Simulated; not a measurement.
# K2WO6Fe, r2SCAN: a self-consistent calculation at fixed positions

Program: an electronic-structure code (development build), plane waves with its own PAW datasets. The cell is a known structure type with other elements put in, then strained and with its atoms displaced. It was generated, and needn't be a real material.

## Input

Lengths are in Å, energies in eV and positions fractional. Keys for the starting density, mixing and convergence are left out.

```yaml
crystal:
  lattice:
    - [-0.058289, 4.122958, 3.991269]
    - [3.871866, 0.006709, 3.926271]
    - [3.993719, 4.179813, -0.115144]
  atoms:
    - { symbol: K, position: [0.252373, 0.247204, 0.251824] }
    - { symbol: K, position: [0.775488, 0.706068, 0.758957] }
    - { symbol: W, position: [0.985636, 0.011651, 0.999838] }
    - { symbol: O, position: [0.777952, 0.205766, 0.244847] }
    - { symbol: O, position: [0.215275, 0.777608, 0.231079] }
    - { symbol: O, position: [0.215583, 0.775265, 0.787274] }
    - { symbol: O, position: [0.780916, 0.254571, 0.757988] }
    - { symbol: O, position: [0.245443, 0.227721, 0.747813] }
    - { symbol: O, position: [0.763653, 0.772781, 0.233106] }
    - { symbol: Fe, position: [0.495473, 0.539498, 0.492991] }
kpoints:
  mp_grid: { grid: [4, 4, 4], shift: [0.5, 0.5, 0.0] }
magnetization:
  spin_polarized: false
scf:
  occupations: { method: fermi_dirac, width: 0.0525 }
hamiltonian:
  pseudopotentials: { kind: paw }
  xc: r2scan
basis:
  ecutwfc: 500
```

## Result

- Free energy: -21378.5224 eV per cell, -2137.8522 eV per atom (its zero depends on the PAW datasets)
- Energy extrapolated to zero smearing: -21378.4665 eV per cell
- Valence electrons: 84
- k-points at the start of the run: 32
- Spin: not polarised

Electrons near each atom are the smooth valence density's integral over a sphere (radii in Å: K 1.40, W 1.40, O 0.95, Fe 1.40). The spheres may overlap, only waves up to 11 Å⁻¹ are summed, and the values aren't ionic charges.

| Atom | Electrons |
|---|---|
| K 1 | 7.89 |
| K 2 | 7.91 |
| W 3 | 14.38 |
| O 4 | 5.80 |
| O 5 | 5.66 |
| O 6 | 5.79 |
| O 7 | 5.72 |
| O 8 | 5.65 |
| O 9 | 5.74 |
| Fe 10 | 15.10 |

Long-wave Fourier components of the smooth valence density, as its integral over the cell times exp(-iG·r), in electrons:

| h k l | d, Å | Re | Im |
|---|---|---|---|
| 0 0 1 | 4.779 | -0.12 | -0.65 |
| 1 0 0 | 4.693 | 2.56 | 0.48 |
| 1 1 1 | 4.597 | 2.94 | 2.38 |
| 0 1 0 | 4.586 | -0.08 | 2.32 |
| 1 0 1 | 4.147 | 20.4 | 2.37 |
| 1 1 0 | 4.013 | 19.5 | -3.16 |
| 0 1 1 | 3.959 | 20.0 | -4.33 |
| 0 1 -1 | 2.901 | 18.3 | 1.13 |
| 1 1 2 | 2.886 | 19.4 | 0.57 |
| 1 0 -1 | 2.884 | 19.2 | -0.50 |
| 2 1 1 | 2.867 | 19.4 | -1.14 |
| 1 -1 0 | 2.842 | 18.6 | 1.07 |
| 1 2 1 | 2.757 | 17.5 | -5.06 |
| 1 0 2 | 2.513 | -7.33 | -0.83 |

This state isn't known to be the ground state.
